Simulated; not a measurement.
# SrAs4Rh6, PBE: a self-consistent calculation at fixed positions

Program: an electronic-structure code (development build), plane waves with its own PAW datasets. The cell is strained, with displaced atoms. It was generated, and needn't be a real material.

## Input

Lengths are in Å, energies in eV and positions fractional. Keys for the starting density, mixing and convergence are left out.

```yaml
crystal:
  lattice:
    - [7.053754, 0.004266, -0.038656]
    - [-3.523182, 6.150803, -0.080916]
    - [-0.020485, -0.061342, 3.717597]
  atoms:
    - { symbol: Sr, position: [0.003665, 0.014542, 0.97247] }
    - { symbol: As, position: [0.850907, 0.232791, 0.525572] }
    - { symbol: As, position: [0.315676, 0.158228, 0.50184] }
    - { symbol: As, position: [0.796017, 0.61473, 0.481364] }
    - { symbol: Rh, position: [0.524231, 0.419301, 0.028862] }
    - { symbol: Rh, position: [0.935843, 0.442535, 0.038221] }
    - { symbol: Rh, position: [0.559871, 0.113401, 0.003135] }
    - { symbol: As, position: [0.323642, 0.644013, 0.925207] }
    - { symbol: Rh, position: [0.223001, 0.797177, 0.456004] }
    - { symbol: Rh, position: [0.544033, 0.735428, 0.545866] }
    - { symbol: Rh, position: [0.179491, 0.409812, 0.5014] }
kpoints:
  mp_grid: { grid: [3, 3, 5], shift: [0.5, 0.5, 0.0] }
magnetization:
  spin_polarized: false
scf:
  occupations: { method: fermi_dirac }
  lower_state_search: "off"
hamiltonian:
  pseudopotentials: { kind: paw }
  xc: pbe
basis:
  ecutwfc: 420
```

## Result

- Free energy: -61383.1255 eV per cell, -5580.2841 eV per atom (its zero depends on the PAW datasets)
- Energy extrapolated to zero smearing: -61383.0218 eV per cell
- Valence electrons: 172
- k-points at the start of the run: 23
- Spin: not polarised

Electrons near each atom are the smooth valence density's integral over a sphere (radii in Å: Sr 1.40, As 1.40, Rh 1.40). The spheres may overlap, only waves up to 11 Å⁻¹ are summed, and the values aren't ionic charges.

| Atom | Electrons |
|---|---|
| Sr 1 | 8.39 |
| As 2 | 15.38 |
| As 3 | 14.72 |
| As 4 | 14.49 |
| Rh 5 | 16.72 |
| Rh 6 | 17.00 |
| Rh 7 | 16.55 |
| As 8 | 15.87 |
| Rh 9 | 16.73 |
| Rh 10 | 17.11 |
| Rh 11 | 17.55 |

Long-wave Fourier components of the smooth valence density, as its integral over the cell times exp(-iG·r), in electrons:

| h k l | d, Å | Re | Im |
|---|---|---|---|
| 0 1 0 | 6.150 | -27.1 | -7.10 |
| 1 0 0 | 6.121 | -12.2 | -11.4 |
| 1 -1 0 | 6.116 | -18.2 | 5.74 |
| 0 0 1 | 3.716 | -17.6 | 1.62 |
| 1 1 0 | 3.546 | 2.18 | -12.2 |
| 1 -2 0 | 3.543 | 4.35 | -13.5 |
| 2 -1 0 | 3.527 | -4.35 | 4.52 |
| 0 1 -1 | 3.228 | -0.53 | -14.8 |
| 1 0 -1 | 3.213 | -13.6 | 15.6 |
| 1 -1 1 | 3.185 | -22.4 | -5.08 |
| 1 -1 -1 | 3.166 | 2.46 | -9.80 |
| 1 0 1 | 3.141 | -9.85 | 6.36 |
| 0 1 1 | 3.135 | -7.31 | -10.6 |
| 0 2 0 | 3.075 | -10.2 | -12.6 |

This state isn't known to be the ground state.
